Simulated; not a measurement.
# Pd, PBE: a self-consistent calculation at fixed positions

Program: an electronic-structure code (development build), plane waves with its own PAW datasets. The system is an isolated atom, molecule or cluster in a periodic box.

## Input

Lengths are in Å, energies in eV and positions fractional. Keys for the starting density, mixing and convergence are left out.

```yaml
crystal:
  lattice:
    - [9.200846, 0.0, 0.0]
    - [0.0, 9.369054, 0.0]
    - [0.0, 0.0, 6.21678]
  atoms:
    - { symbol: Pd, position: [0.87003, 0.866855, 0.338781] }
kpoints:
  mp_grid: { grid: [1, 1, 1], shift: [0.0, 0.0, 0.0] }
magnetization:
  spin_polarized: false
scf:
  occupations: { method: fermi_dirac }
  lower_state_search: "off"
hamiltonian:
  pseudopotentials: { kind: paw }
  xc: pbe
basis:
  ecutwfc: 420
```

## Result

- Free energy: -6969.1801 eV per cell, -6969.1801 eV per atom (its zero depends on the PAW datasets)
- Energy extrapolated to zero smearing: -6969.1317 eV per cell
- Valence electrons: 18
- k-points at the start of the run: 1
- Spin: not polarised

Electrons near each atom are the smooth valence density's integral over a sphere (radii in Å: Pd 1.40). The spheres may overlap, only waves up to 11 Å⁻¹ are summed, and the values aren't ionic charges.

| Atom | Electrons |
|---|---|
| Pd 1 | 16.97 |

Long-wave Fourier components of the smooth valence density, as its integral over the cell times exp(-iG·r), in electrons:

| h k l | d, Å | Re | Im |
|---|---|---|---|
| 0 1 0 | 9.369 | 11.5 | 12.7 |
| 1 0 0 | 9.201 | 11.7 | 12.5 |
| 1 1 0 | 6.565 | -1.34 | 16.3 |
| 1 -1 0 | 6.565 | 16.3 | -0.33 |
| 0 0 1 | 6.217 | -8.54 | -13.7 |
| 0 1 1 | 5.180 | 4.24 | -14.8 |
| 0 1 -1 | 5.180 | -15.2 | 2.71 |
| 1 0 1 | 5.151 | 3.94 | -14.9 |
| 1 0 -1 | 5.151 | -15.1 | 3.00 |
| 0 2 0 | 4.684 | -1.53 | 14.9 |
| 2 0 0 | 4.600 | -0.93 | 14.9 |
| 1 1 1 | 4.514 | 13.1 | -6.75 |
| 1 1 -1 | 4.514 | -11.8 | -8.81 |
| 1 -1 1 | 4.514 | -8.05 | -12.4 |

This state isn't known to be the ground state.
